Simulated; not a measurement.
# Ag2Be4, r2SCAN: a self-consistent calculation at fixed positions

Program: an electronic-structure code (development build), plane waves with its own PAW datasets. The cell is a slab in vacuum. It was generated, and needn't be a real material.

## Input

Lengths are in Å, energies in eV and positions fractional. Keys for the starting density, mixing and convergence are left out.

```yaml
crystal:
  lattice:
    - [4.361628, 0.0, 0.0]
    - [2.190646, -3.743149, 0.0]
    - [0.0, 0.0, 10.773035]
  atoms:
    - { symbol: Ag, position: [0.19417, 0.17198, 0.188792] }
    - { symbol: Ag, position: [0.505316, 0.507133, 0.263267] }
    - { symbol: Be, position: [0.663817, 0.696843, 0.070526] }
    - { symbol: Be, position: [0.839025, 0.88561, 0.218165] }
    - { symbol: Be, position: [0.148702, 0.724473, 0.06355] }
    - { symbol: Be, position: [0.673386, 0.188336, 0.068722] }
kpoints:
  mp_grid: { grid: [5, 5, 1], shift: [0.5, 0.0, 0.0] }
magnetization:
  spin_polarized: false
scf:
  occupations: { method: fermi_dirac, width: 0.0164 }
  lower_state_search: "off"
hamiltonian:
  pseudopotentials: { kind: paw }
  xc: r2scan
basis:
  ecutwfc: 500
```

## Result

- Free energy: -15576.7433 eV per cell, -2596.1239 eV per atom (its zero depends on the PAW datasets)
- Energy extrapolated to zero smearing: -15576.7411 eV per cell
- Valence electrons: 46
- k-points at the start of the run: 13
- Spin: not polarised

Electrons near each atom are the smooth valence density's integral over a sphere (radii in Å: Ag 1.40, Be 1.31). The spheres may overlap, only waves up to 11 Å⁻¹ are summed, and the values aren't ionic charges.

| Atom | Electrons |
|---|---|
| Ag 1 | 18.43 |
| Ag 2 | 18.31 |
| Be 3 | 2.12 |
| Be 4 | 2.23 |
| Be 5 | 2.10 |
| Be 6 | 2.20 |

Long-wave Fourier components of the smooth valence density, as its integral over the cell times exp(-iG·r), in electrons:

| h k l | d, Å | Re | Im |
|---|---|---|---|
| 0 0 1 | 10.773 | 10.7 | -39.2 |
| 0 0 2 | 5.386 | -26.8 | -12.5 |
| 1 1 0 | 3.773 | 5.31 | -10.3 |
| 1 0 0 | 3.764 | -9.38 | -11.4 |
| 0 1 0 | 3.743 | -7.02 | -10.6 |
| 0 0 3 | 3.591 | -9.40 | 17.6 |
| 1 1 1 | 3.561 | -13.8 | -8.50 |
| 1 1 -1 | 3.561 | 5.65 | 2.24 |
| 1 0 1 | 3.554 | -7.97 | 5.10 |
| 1 0 -1 | 3.554 | 13.4 | -13.3 |
| 0 1 1 | 3.536 | -6.32 | 3.41 |
| 0 1 -1 | 3.536 | 13.5 | -11.0 |
| 1 1 2 | 3.090 | -11.9 | 15.3 |
| 1 1 -2 | 3.090 | -0.25 | -0.15 |

This state isn't known to be the ground state.
